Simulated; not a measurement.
# O2, r2SCAN: a self-consistent calculation at fixed positions

Program: an electronic-structure code (development build), plane waves with its own PAW datasets. The system is an isolated atom, molecule or cluster in a periodic box.

## Input

Lengths are in Å, energies in eV and positions fractional. Keys for the starting density, mixing and convergence are left out.

```yaml
crystal:
  lattice:
    - [12.41605, 0.0, 0.0]
    - [0.0, 12.663747, 0.0]
    - [0.0, 0.0, 11.787924]
  atoms:
    - { symbol: O, position: [0.525044, 0.571951, 0.217342] }
    - { symbol: O, position: [0.474043, 0.462778, 0.180905] }
kpoints:
  mp_grid: { grid: [1, 1, 1], shift: [0.0, 0.0, 0.0] }
magnetization:
  spin_polarized: false
scf:
  occupations: { method: fermi_dirac }
  lower_state_search: "off"
hamiltonian:
  pseudopotentials: { kind: paw }
  xc: r2scan
basis:
  ecutwfc: 500
```

## Result

- Free energy: -1128.0783 eV per cell, -564.0392 eV per atom (its zero depends on the PAW datasets)
- Energy extrapolated to zero smearing: -1127.9397 eV per cell
- Valence electrons: 12
- k-points at the start of the run: 1
- Spin: not polarised

Electrons near each atom are the smooth valence density's integral over a sphere (radii in Å: O 0.95). The spheres may overlap, only waves up to 11 Å⁻¹ are summed, and the values aren't ionic charges.

| Atom | Electrons |
|---|---|
| O 1 | 5.20 |
| O 2 | 5.20 |

Long-wave Fourier components of the smooth valence density, as its integral over the cell times exp(-iG·r), in electrons:

| h k l | d, Å | Re | Im |
|---|---|---|---|
| 0 1 0 | 12.664 | -11.0 | 1.20 |
| 1 0 0 | 12.416 | -11.6 | -0.03 |
| 0 0 1 | 11.788 | 3.65 | -11.0 |
| 1 1 0 | 8.866 | 10.0 | -1.07 |
| 1 -1 0 | 8.866 | 11.2 | 1.26 |
| 0 1 1 | 8.628 | -2.15 | 10.1 |
| 0 1 -1 | 8.628 | -4.64 | -10.1 |
| 1 0 1 | 8.549 | -3.49 | 10.4 |
| 1 0 -1 | 8.549 | -3.56 | -10.9 |
| 1 1 1 | 7.085 | 1.94 | -8.95 |
| 1 1 -1 | 7.085 | 4.28 | 9.44 |
| 1 -1 1 | 7.085 | 4.67 | -10.1 |
| 1 -1 -1 | 7.085 | 2.21 | 10.5 |
| 0 2 0 | 6.332 | 8.34 | -1.85 |

This state isn't known to be the ground state.
